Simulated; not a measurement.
# Au7Sn2Rb4, r2SCAN: a self-consistent calculation at fixed positions

Program: an electronic-structure code (development build), plane waves with its own PAW datasets. The cell is a known structure type with other elements put in, at an estimated volume. It was generated, and needn't be a real material.

## Input

Lengths are in Å, energies in eV and positions fractional. Keys for the starting density, mixing and convergence are left out.

```yaml
crystal:
  lattice:
    - [6.78633, 0.0, 0.0]
    - [-3.393165, 5.877136, 0.0]
    - [-3.393165, 1.959042, 9.66222]
  atoms:
    - { symbol: Au, position: [0.78747, 0.21253, 0.77031] }
    - { symbol: Au, position: [0.78747, 0.80463, 0.77031] }
    - { symbol: Au, position: [0.19537, 0.21253, 0.77031] }
    - { symbol: Au, position: [0.21253, 0.78747, 0.22969] }
    - { symbol: Au, position: [0.80463, 0.78747, 0.22969] }
    - { symbol: Au, position: [0.21253, 0.19537, 0.22969] }
    - { symbol: Au, position: [0.0, 0.0, 0.0] }
    - { symbol: Sn, position: [0.45008, 0.54992, 0.35024] }
    - { symbol: Sn, position: [0.54992, 0.45008, 0.64976] }
    - { symbol: Rb, position: [0.18684, 0.81316, 0.56052] }
    - { symbol: Rb, position: [0.81316, 0.18684, 0.43948] }
    - { symbol: Rb, position: [0.31482, 0.68518, 0.94446] }
    - { symbol: Rb, position: [0.68518, 0.31482, 0.05554] }
kpoints:
  mp_grid: { grid: [3, 3, 2], shift: [0.5, 0.5, 0.0] }
magnetization:
  spin_polarized: false
scf:
  occupations: { method: fermi_dirac, width: 0.1115 }
  lower_state_search: "off"
hamiltonian:
  pseudopotentials: { kind: paw }
  xc: r2scan
basis:
  ecutwfc: 500
```

## Result

- Free energy: -117338.8551 eV per cell, -9026.0658 eV per atom (its zero depends on the PAW datasets)
- Energy extrapolated to zero smearing: -117338.7912 eV per cell
- Valence electrons: 197
- k-points at the start of the run: 8
- Spin: not polarised

Electrons near each atom are the smooth valence density's integral over a sphere (radii in Å: Au 1.40, Sn 1.40, Rb 1.40). The spheres may overlap, only waves up to 11 Å⁻¹ are summed, and the values aren't ionic charges.

| Atom | Electrons |
|---|---|
| Au 1 | 17.92 |
| Au 2 | 17.93 |
| Au 3 | 17.93 |
| Au 4 | 17.92 |
| Au 5 | 17.93 |
| Au 6 | 17.93 |
| Au 7 | 17.94 |
| Sn 8 | 12.42 |
| Sn 9 | 12.42 |
| Rb 10 | 7.46 |
| Rb 11 | 7.46 |
| Rb 12 | 7.46 |
| Rb 13 | 7.46 |

Long-wave Fourier components of the smooth valence density, as its integral over the cell times exp(-iG·r), in electrons:

| h k l | d, Å | Re | Im |
|---|---|---|---|
| 0 0 1 | 9.662 | 16.6 | 0.00 |
| 0 1 0 | 5.760 | 20.4 | 0.00 |
| 1 0 0 | 5.760 | 20.4 | 0.00 |
| 1 -1 -1 | 5.760 | 20.4 | 0.00 |
| 0 1 1 | 5.446 | 52.1 | 0.00 |
| 1 0 -1 | 5.446 | 52.1 | 0.00 |
| 1 -1 0 | 5.446 | 52.2 | 0.00 |
| 0 0 2 | 4.831 | -63.3 | 0.00 |
| 0 1 -1 | 4.565 | -6.31 | 0.00 |
| 1 0 1 | 4.565 | -6.31 | 0.00 |
| 1 -1 -2 | 4.565 | -6.28 | 0.00 |
| 1 0 -2 | 4.127 | -0.47 | 0.00 |
| 1 -1 1 | 4.127 | -0.47 | 0.00 |
| 0 1 2 | 4.127 | -0.47 | 0.00 |

This state isn't known to be the ground state.
